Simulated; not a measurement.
# Mo2Rh6, r2SCAN: a self-consistent calculation at fixed positions

Program: an electronic-structure code (development build), plane waves with its own PAW datasets. The cell is a slab in vacuum. It was generated, and needn't be a real material.

## Input

Lengths are in Å, energies in eV and positions fractional. Keys for the starting density, mixing and convergence are left out.

```yaml
crystal:
  lattice:
    - [5.571795, 0.0, 0.0]
    - [0.028235, -4.445366, 0.0]
    - [0.0, 0.0, 12.571149]
  atoms:
    - { symbol: Mo, position: [0.653687, 0.140031, 0.230674] }
    - { symbol: Mo, position: [0.142121, 0.775408, 0.32645] }
    - { symbol: Rh, position: [0.851798, 0.315138, 0.011996] }
    - { symbol: Rh, position: [0.649944, 0.694353, 0.3434] }
    - { symbol: Rh, position: [0.34367, 0.242241, 0.037327] }
    - { symbol: Rh, position: [0.403601, 0.754613, 0.162797] }
    - { symbol: Rh, position: [0.145327, 0.335973, 0.227365] }
    - { symbol: Rh, position: [0.850057, 0.726075, 0.165906] }
kpoints:
  mp_grid: { grid: [3, 4, 1], shift: [0.5, 0.5, 0.0] }
magnetization:
  spin_polarized: false
scf:
  occupations: { method: cold, width: 0.0168 }
  lower_state_search: "off"
hamiltonian:
  pseudopotentials: { kind: paw }
  xc: r2scan
basis:
  ecutwfc: 500
```

## Result

- Free energy: -48415.2959 eV per cell, -6051.9120 eV per atom (its zero depends on the PAW datasets)
- Energy extrapolated to zero smearing: -48415.2959 eV per cell
- Valence electrons: 130
- k-points at the start of the run: 6
- Spin: not polarised

Electrons near each atom are the smooth valence density's integral over a sphere (radii in Å: Mo 1.40, Rh 1.40). The spheres may overlap, only waves up to 11 Å⁻¹ are summed, and the values aren't ionic charges.

| Atom | Electrons |
|---|---|
| Mo 1 | 12.78 |
| Mo 2 | 12.60 |
| Rh 3 | 15.87 |
| Rh 4 | 16.32 |
| Rh 5 | 15.97 |
| Rh 6 | 16.55 |
| Rh 7 | 16.50 |
| Rh 8 | 16.63 |

Long-wave Fourier components of the smooth valence density, as the integral over the cell of the density times exp(-iG·r), in electrons:

| h k l | d, Å | Re | Im |
|---|---|---|---|
| 0 0 1 | 12.571 | 38.1 | -88.8 |
| 0 0 2 | 6.286 | -24.8 | -19.3 |
| 1 0 0 | 5.572 | -1.86 | 3.93 |
| 1 0 1 | 5.094 | 1.87 | 0.91 |
| 1 0 -1 | 5.094 | -0.12 | -3.92 |
| 0 1 0 | 4.445 | -9.75 | 4.30 |
| 0 1 1 | 4.191 | 15.0 | -20.9 |
| 0 1 -1 | 4.191 | -22.6 | -29.7 |
| 0 0 3 | 4.190 | 10.7 | 7.53 |
| 1 0 2 | 4.169 | -5.66 | 3.40 |
| 1 0 -2 | 4.169 | 4.77 | -0.70 |
| 0 1 2 | 3.629 | -10.8 | -27.2 |
| 0 1 -2 | 3.629 | 6.16 | -26.0 |
| 1 1 0 | 3.486 | -17.1 | -7.18 |

This state isn't known to be the ground state.
